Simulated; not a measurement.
# NaBr, a composed functional: a self-consistent calculation at fixed positions

Program: an electronic-structure code (development build), plane waves with its own PAW datasets. The cell is disordered. It was generated, and needn't be a real material.

## Input

Lengths are in Å, energies in eV and positions fractional. Keys for the starting density, mixing and convergence are left out.

```yaml
crystal:
  lattice:
    - [4.294371, 0.511817, -0.151188]
    - [0.151279, 3.118423, -0.403535]
    - [0.281231, 0.850081, 4.087344]
  atoms:
    - { symbol: Na, position: [0.717249, 0.552307, 0.720362] }
    - { symbol: Br, position: [0.162338, 0.832029, 0.18282] }
kpoints:
  mp_grid: { grid: [4, 6, 4], shift: [0.5, 0.0, 0.5] }
magnetization:
  spin_polarized: false
scf:
  occupations: { method: gaussian, width: 0.0157 }
  lower_state_search: "off"
hamiltonian:
  pseudopotentials: { kind: paw }
  xc: { exchange: { rpw86: 0.27, slater: 0.73 }, correlation: pbe }
basis:
  ecutwfc: 420
```

## Result

- Free energy: -4166.3407 eV per cell, -2083.1703 eV per atom (its zero depends on the PAW datasets)
- Energy extrapolated to zero smearing: -4166.3407 eV per cell
- Valence electrons: 16
- k-points at the start of the run: 48
- Spin: not polarised

Electrons near each atom are the smooth valence density's integral over a sphere (radii in Å: Na 1.40, Br 1.40). The spheres may overlap, only waves up to 11 Å⁻¹ are summed, and the values aren't ionic charges.

| Atom | Electrons |
|---|---|
| Na 1 | 8.16 |
| Br 2 | 6.05 |

Long-wave Fourier components of the smooth valence density, as the integral over the cell of the density times exp(-iG·r), in electrons:

| h k l | d, Å | Re | Im |
|---|---|---|---|
| 1 0 0 | 4.261 | 0.95 | 3.29 |
| 0 0 1 | 4.167 | 0.52 | 3.08 |
| 0 1 0 | 3.095 | -4.89 | 4.84 |
| 1 0 1 | 3.047 | -7.79 | -4.94 |
| 1 0 -1 | 2.916 | 9.18 | 0.47 |
| 1 1 0 | 2.728 | 1.53 | -6.26 |
| 0 1 1 | 2.573 | 1.09 | -6.35 |
| 0 1 -1 | 2.404 | 2.01 | 6.54 |
| 1 1 1 | 2.384 | 6.68 | -1.03 |
| 1 -1 0 | 2.327 | 2.32 | -6.35 |
| 1 1 -1 | 2.193 | -4.99 | 2.80 |
| 2 0 0 | 2.130 | -5.55 | -3.12 |
| 0 0 2 | 2.083 | -5.71 | -2.68 |
| 1 -1 -1 | 2.058 | -4.61 | -2.55 |

This state isn't known to be the ground state.
